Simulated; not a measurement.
# F6YCs2Na, a composed functional: a self-consistent calculation at fixed positions

Program: an electronic-structure code (development build), plane waves with its own PAW datasets. The cell is strained, with displaced atoms. It was generated, and needn't be a real material.

## Input

Lengths are in Å, energies in eV and positions fractional. Keys for the starting density, mixing and convergence are left out.

```yaml
crystal:
  lattice:
    - [-0.016712, 4.443738, 4.656567]
    - [4.357328, 0.022141, 4.617713]
    - [4.378622, 4.426179, 0.000847]
  atoms:
    - { symbol: F, position: [0.769872, 0.267414, 0.247864] }
    - { symbol: F, position: [0.255464, 0.783619, 0.199713] }
    - { symbol: F, position: [0.245583, 0.735673, 0.755539] }
    - { symbol: F, position: [0.744345, 0.254684, 0.752047] }
    - { symbol: F, position: [0.277448, 0.267473, 0.7323] }
    - { symbol: F, position: [0.752145, 0.728494, 0.294169] }
    - { symbol: "Y", position: [0.005244, 0.004254, 0.998932] }
    - { symbol: Cs, position: [0.217876, 0.241651, 0.272316] }
    - { symbol: Cs, position: [0.760471, 0.745731, 0.761511] }
    - { symbol: Na, position: [0.521418, 0.464403, 0.494526] }
kpoints:
  mp_grid: { grid: [4, 4, 4], shift: [0.5, 0.5, 0.5] }
magnetization:
  spin_polarized: false
scf:
  occupations: { method: fermi_dirac }
  lower_state_search: "off"
hamiltonian:
  pseudopotentials: { kind: paw }
  xc: { exchange: { pbe: 0.26, rpw86: 0.74 }, correlation: lda }
basis:
  ecutwfc: 420
```

## Result

- Free energy: -21928.3437 eV per cell, -2192.8344 eV per atom (its zero depends on the PAW datasets)
- Energy extrapolated to zero smearing: -21928.3437 eV per cell
- Valence electrons: 80
- k-points at the start of the run: 32
- Spin: not polarised

Electrons near each atom are the smooth valence density's integral over a sphere (radii in Å: F 0.96, Y 1.40, Cs 1.40, Na 1.40). The spheres may overlap, only waves up to 11 Å⁻¹ are summed, and the values aren't ionic charges.

| Atom | Electrons |
|---|---|
| F 1 | 6.75 |
| F 2 | 6.77 |
| F 3 | 6.72 |
| F 4 | 6.73 |
| F 5 | 6.71 |
| F 6 | 6.70 |
| Y 7 | 8.94 |
| Cs 8 | 6.72 |
| Cs 9 | 6.71 |
| Na 10 | 8.80 |

Long-wave Fourier components of the smooth valence density, as its integral over the cell times exp(-iG·r), in electrons:

| h k l | d, Å | Re | Im |
|---|---|---|---|
| 1 0 0 | 5.194 | 1.19 | 0.96 |
| 1 1 1 | 5.169 | -2.84 | -1.15 |
| 0 0 1 | 5.168 | -0.45 | 0.42 |
| 0 1 0 | 5.136 | -1.38 | -2.11 |
| 1 1 0 | 4.636 | 17.1 | -2.17 |
| 1 0 1 | 4.424 | 17.2 | -5.49 |
| 0 1 1 | 4.376 | 16.9 | 2.22 |
| 2 1 1 | 3.215 | 7.63 | 1.12 |
| 1 0 -1 | 3.196 | 7.57 | -1.36 |
| 0 1 -1 | 3.187 | 8.82 | 4.04 |
| 1 2 1 | 3.169 | 7.65 | 3.73 |
| 1 1 2 | 3.113 | 7.24 | -3.73 |
| 1 -1 0 | 3.109 | 6.93 | -4.37 |
| 2 1 0 | 2.781 | 0.89 | -0.95 |

This state isn't known to be the ground state.
